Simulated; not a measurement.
# Ti2O2, r2SCAN +U: a self-consistent calculation at fixed positions

Program: an electronic-structure code (development build), plane waves with its own PAW datasets. The cell is a known structure type with other elements put in, at an estimated volume. It was generated, and needn't be a real material.

## Input

Lengths are in Å, energies in eV and positions fractional. Keys for the starting density, mixing and convergence are left out.

```yaml
crystal:
  lattice:
    - [0.0, 2.206201, 2.206201]
    - [2.206201, 0.0, 2.206201]
    - [4.412402, 4.412402, 0.0]
  atoms:
    - { symbol: Ti, position: [0.0, 0.0, 0.0], spin: -1.0 }
    - { symbol: Ti, position: [0.0, 0.0, 0.5], spin: 1.0 }
    - { symbol: O, position: [0.5, 0.5, 0.25] }
    - { symbol: O, position: [0.5, 0.5, 0.75] }
kpoints:
  mp_grid: { grid: [7, 7, 4], shift: [0.0, 0.0, 0.5] }
magnetization:
  spin_polarized: true
scf:
  occupations: { method: fermi_dirac, width: 0.0285 }
hamiltonian:
  pseudopotentials: { kind: paw }
  xc: r2scan
  hubbard: { projectors: atomic, sites: [{ species: Ti, l: d, u_eff: 2.2 }] }
basis:
  ecutwfc: 500
```

## Result

- Free energy: -6146.8531 eV per cell, -1536.7133 eV per atom (its zero depends on the PAW datasets)
- Energy extrapolated to zero smearing: -6146.8531 eV per cell
- Valence electrons: 36
- k-points at the start of the run: 98 (the crystal's symmetry wasn't imposed)
- Spin: collinear
- Total spin moment of the cell: about 0.0 μB

Electrons near each atom are the smooth valence density's integral over a sphere (radii in Å: Ti 1.40, O 0.95). The spheres may overlap, only waves up to 11 Å⁻¹ are summed, and the values aren't ionic charges. The spin moments are the program's own, from other spheres that don't overlap.

| Atom | Electrons | Spin moment, μB |
|---|---|---|
| Ti 1 | 11.11 | -1.31 |
| Ti 2 | 11.11 | 1.31 |
| O 3 | 5.80 | 0.00 |
| O 4 | 5.80 | 0.00 |

Long-wave Fourier components of the smooth valence density, as its integral over the cell times exp(-iG·r), in electrons:

| h k l | d, Å | Re | Im |
|---|---|---|---|
| 0 0 2 | 2.547 | 4.82 | 0.00 |
| 0 1 0 | 2.547 | 4.96 | 0.00 |
| 1 0 0 | 2.547 | 4.81 | 0.00 |
| 1 1 2 | 2.547 | 4.81 | 0.00 |
| 0 1 2 | 2.206 | 18.0 | 0.00 |
| 1 0 2 | 2.206 | 18.0 | 0.00 |
| 1 1 0 | 2.206 | 18.0 | 0.00 |
| 1 2 2 | 1.560 | 10.7 | 0.00 |
| 2 1 2 | 1.560 | 10.3 | 0.00 |
| 0 1 -2 | 1.560 | 10.7 | 0.00 |
| 1 0 -2 | 1.560 | 10.3 | 0.00 |
| 1 1 4 | 1.560 | 10.3 | 0.00 |
| 1 -1 0 | 1.560 | 10.7 | 0.00 |
| 0 1 4 | 1.330 | 1.62 | 0.00 |

This state isn't known to be the ground state.
